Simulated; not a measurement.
# In3Sr3Pt3, PBE: a self-consistent calculation at fixed positions

Program: an electronic-structure code (development build), plane waves with its own PAW datasets. The cell is a known structure type with other elements put in, at an estimated volume. It was generated, and needn't be a real material.

## Input

Lengths are in Å, energies in eV and positions fractional. Keys for the starting density, mixing and convergence are left out.

```yaml
crystal:
  lattice:
    - [3.879431, 6.719369, 0.0]
    - [-3.879431, 6.719369, 0.0]
    - [0.0, 0.0, 3.940847]
  atoms:
    - { symbol: In, position: [0.245, 0.755, 0.0] }
    - { symbol: In, position: [0.755, 0.0, 0.0] }
    - { symbol: In, position: [0.0, 0.245, 0.0] }
    - { symbol: Sr, position: [0.585, 0.415, 0.5] }
    - { symbol: Sr, position: [0.415, 0.0, 0.5] }
    - { symbol: Sr, position: [0.0, 0.585, 0.5] }
    - { symbol: Pt, position: [0.3333, 0.3334, 0.0] }
    - { symbol: Pt, position: [0.6667, 0.6666, 0.0] }
    - { symbol: Pt, position: [0.0, 0.0, 0.5] }
kpoints:
  mp_grid: { grid: [3, 3, 5], shift: [0.0, 0.0, 0.0] }
magnetization:
  spin_polarized: false
scf:
  occupations: { method: gaussian, width: 0.2807 }
  lower_state_search: "off"
hamiltonian:
  pseudopotentials: { kind: paw }
  xc: pbe
basis:
  ecutwfc: 420
```

## Result

- Free energy: -65001.3298 eV per cell, -7222.3700 eV per atom (its zero depends on the PAW datasets)
- Energy extrapolated to zero smearing: -65001.2293 eV per cell
- Valence electrons: 123
- k-points at the start of the run: 12
- Spin: not polarised

Electrons near each atom are the smooth valence density's integral over a sphere (radii in Å: In 1.40, Sr 1.40, Pt 1.40). The spheres may overlap, only waves up to 11 Å⁻¹ are summed, and the values aren't ionic charges.

| Atom | Electrons |
|---|---|
| In 1 | 11.57 |
| In 2 | 11.58 |
| In 3 | 11.57 |
| Sr 4 | 8.18 |
| Sr 5 | 8.18 |
| Sr 6 | 8.18 |
| Pt 7 | 16.99 |
| Pt 8 | 16.99 |
| Pt 9 | 17.11 |

Long-wave Fourier components of the smooth valence density, as the integral over the cell of the density times exp(-iG·r), in electrons:

| h k l | d, Å | Re | Im |
|---|---|---|---|
| 0 1 0 | 6.719 | 6.16 | 0.00 |
| 1 0 0 | 6.719 | 6.17 | 0.00 |
| 1 1 0 | 6.719 | 6.17 | 0.00 |
| 0 0 1 | 3.941 | 22.8 | 0.00 |
| 1 2 0 | 3.879 | 23.7 | 6.32 |
| 1 -1 0 | 3.879 | 23.7 | 6.32 |
| 2 1 0 | 3.879 | 23.7 | -6.32 |
| 0 1 1 | 3.399 | -11.6 | 0.00 |
| 0 1 -1 | 3.399 | -11.6 | 0.00 |
| 1 0 1 | 3.399 | -11.6 | 0.00 |
| 1 0 -1 | 3.399 | -11.6 | 0.00 |
| 1 1 1 | 3.399 | -11.6 | 0.00 |
| 1 1 -1 | 3.399 | -11.6 | 0.00 |
| 0 2 0 | 3.360 | 2.08 | 0.00 |

This state isn't known to be the ground state.
